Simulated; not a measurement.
# HfGe6Re6, r2SCAN: a self-consistent calculation at fixed positions

Program: an electronic-structure code (development build), plane waves with its own PAW datasets. The cell is a known structure type with other elements put in, at an estimated volume. It was generated, and needn't be a real material.

## Input

Lengths are in Å, energies in eV and positions fractional. Keys for the starting density, mixing and convergence are left out.

```yaml
crystal:
  lattice:
    - [2.6037, 4.509737, 0.0]
    - [-2.6037, 4.509737, 0.0]
    - [0.0, 0.0, 8.344714]
  atoms:
    - { symbol: Hf, position: [0.0, 0.0, 0.0] }
    - { symbol: Ge, position: [0.3333, 0.3334, 0.5] }
    - { symbol: Ge, position: [0.6666, 0.6667, 0.5] }
    - { symbol: Ge, position: [0.3333, 0.3334, 0.0] }
    - { symbol: Ge, position: [0.6666, 0.6667, 0.0] }
    - { symbol: Ge, position: [0.0, 0.0, 0.345] }
    - { symbol: Ge, position: [0.0, 0.0, 0.655] }
    - { symbol: Re, position: [0.5, 0.5, 0.2489] }
    - { symbol: Re, position: [0.5, 0.0, 0.2489] }
    - { symbol: Re, position: [0.0, 0.5, 0.2489] }
    - { symbol: Re, position: [0.0, 0.5, 0.7511] }
    - { symbol: Re, position: [0.5, 0.0, 0.7511] }
    - { symbol: Re, position: [0.5, 0.5, 0.7511] }
kpoints:
  mp_grid: { grid: [4, 4, 2], shift: [0.0, 0.0, 0.5] }
magnetization:
  spin_polarized: false
scf:
  occupations: { method: methfessel_paxton, width: 0.0567 }
  lower_state_search: "off"
hamiltonian:
  pseudopotentials: { kind: paw }
  xc: r2scan
basis:
  ecutwfc: 500
```

## Result

- Free energy: -106832.0042 eV per cell, -8217.8465 eV per atom (its zero depends on the PAW datasets)
- Energy extrapolated to zero smearing: -106832.0047 eV per cell
- Valence electrons: 200
- k-points at the start of the run: 7
- Spin: not polarised

Electrons near each atom are the smooth valence density's integral over a sphere (radii in Å: Hf 1.40, Ge 1.40, Re 1.40). The spheres may overlap, only waves up to 11 Å⁻¹ are summed, and the values aren't ionic charges.

| Atom | Electrons |
|---|---|
| Hf 1 | 23.78 |
| Ge 2 | 13.45 |
| Ge 3 | 13.45 |
| Ge 4 | 13.58 |
| Ge 5 | 13.58 |
| Ge 6 | 13.19 |
| Ge 7 | 13.19 |
| Re 8 | 14.17 |
| Re 9 | 14.17 |
| Re 10 | 14.17 |
| Re 11 | 14.17 |
| Re 12 | 14.17 |
| Re 13 | 14.17 |

Long-wave Fourier components of the smooth valence density, as its integral over the cell times exp(-iG·r), in electrons:

| h k l | d, Å | Re | Im |
|---|---|---|---|
| 0 0 1 | 8.345 | 10.1 | 0.00 |
| 0 1 0 | 4.510 | -1.52 | 0.01 |
| 1 0 0 | 4.510 | -1.52 | -0.01 |
| 1 1 0 | 4.510 | -1.51 | 0.00 |
| 0 0 2 | 4.172 | -7.55 | 0.00 |
| 0 1 1 | 3.967 | 7.58 | 0.00 |
| 0 1 -1 | 3.967 | 7.58 | 0.00 |
| 1 0 1 | 3.967 | 7.58 | 0.00 |
| 1 0 -1 | 3.967 | 7.58 | 0.00 |
| 1 1 1 | 3.967 | 7.58 | 0.00 |
| 1 1 -1 | 3.967 | 7.58 | 0.00 |
| 0 1 2 | 3.063 | 7.74 | 0.01 |
| 0 1 -2 | 3.063 | 7.74 | 0.01 |
| 1 0 2 | 3.063 | 7.74 | -0.01 |

This state isn't known to be the ground state.
